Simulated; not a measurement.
# La4Pt2, r2SCAN: a self-consistent calculation at fixed positions

Program: an electronic-structure code (development build), plane waves with its own PAW datasets. The system is an isolated atom, molecule or cluster in a periodic box.

## Input

Lengths are in Å, energies in eV and positions fractional. Keys for the starting density, mixing and convergence are left out.

```yaml
crystal:
  lattice:
    - [13.500384, 0.0, 0.0]
    - [0.0, 13.500384, 0.0]
    - [0.0, 0.0, 13.500384]
  atoms:
    - { symbol: La, position: [0.5, 0.5, 0.5] }
    - { symbol: Pt, position: [0.401432052, 0.464474387, 0.348769867] }
    - { symbol: Pt, position: [0.471022008, 0.670048198, 0.582149702] }
    - { symbol: La, position: [0.642779435, 0.652016108, 0.638160862] }
    - { symbol: La, position: [0.395086819, 0.283615234, 0.418783817] }
    - { symbol: La, position: [0.299264582, 0.688080288, 0.526138542] }
kpoints:
  mp_grid: { grid: [1, 1, 1], shift: [0.0, 0.0, 0.0] }
magnetization:
  spin_polarized: false
scf:
  occupations: { method: fermi_dirac }
  lower_state_search: "off"
hamiltonian:
  pseudopotentials: { kind: paw }
  xc: r2scan
basis:
  ecutwfc: 500
```

## Result

- Free energy: -50123.2985 eV per cell, -8353.8831 eV per atom (its zero depends on the PAW datasets)
- Energy extrapolated to zero smearing: -50123.0757 eV per cell
- Valence electrons: 80
- k-points at the start of the run: 1
- Spin: not polarised

Electrons near each atom are the smooth valence density's integral over a sphere (radii in Å: La 1.40, Pt 1.40). The spheres may overlap, only waves up to 11 Å⁻¹ are summed, and the values aren't ionic charges.

| Atom | Electrons |
|---|---|
| La 1 | 8.55 |
| Pt 2 | 17.10 |
| Pt 3 | 17.41 |
| La 4 | 8.39 |
| La 5 | 8.22 |
| La 6 | 8.36 |

Long-wave Fourier components of the smooth valence density, as its integral over the cell times exp(-iG·r), in electrons:

| h k l | d, Å | Re | Im |
|---|---|---|---|
| 0 0 1 | 13.500 | -61.5 | -1.15 |
| 0 1 0 | 13.500 | -48.1 | 19.4 |
| 1 0 0 | 13.500 | -59.9 | -21.5 |
| 0 1 1 | 9.546 | 13.2 | -10.8 |
| 0 1 -1 | 9.546 | 58.3 | -22.4 |
| 1 0 1 | 9.546 | 32.5 | 19.2 |
| 1 0 -1 | 9.546 | 59.8 | 16.2 |
| 1 1 0 | 9.546 | 34.9 | -0.39 |
| 1 -1 0 | 9.546 | 40.8 | 23.9 |
| 1 1 1 | 7.795 | -1.68 | -0.27 |
| 1 1 -1 | 7.795 | -56.0 | 4.29 |
| 1 -1 1 | 7.795 | -34.8 | -26.6 |
| 1 -1 -1 | 7.795 | -21.0 | -11.2 |
| 0 0 2 | 6.750 | 22.9 | -2.74 |

This state isn't known to be the ground state.
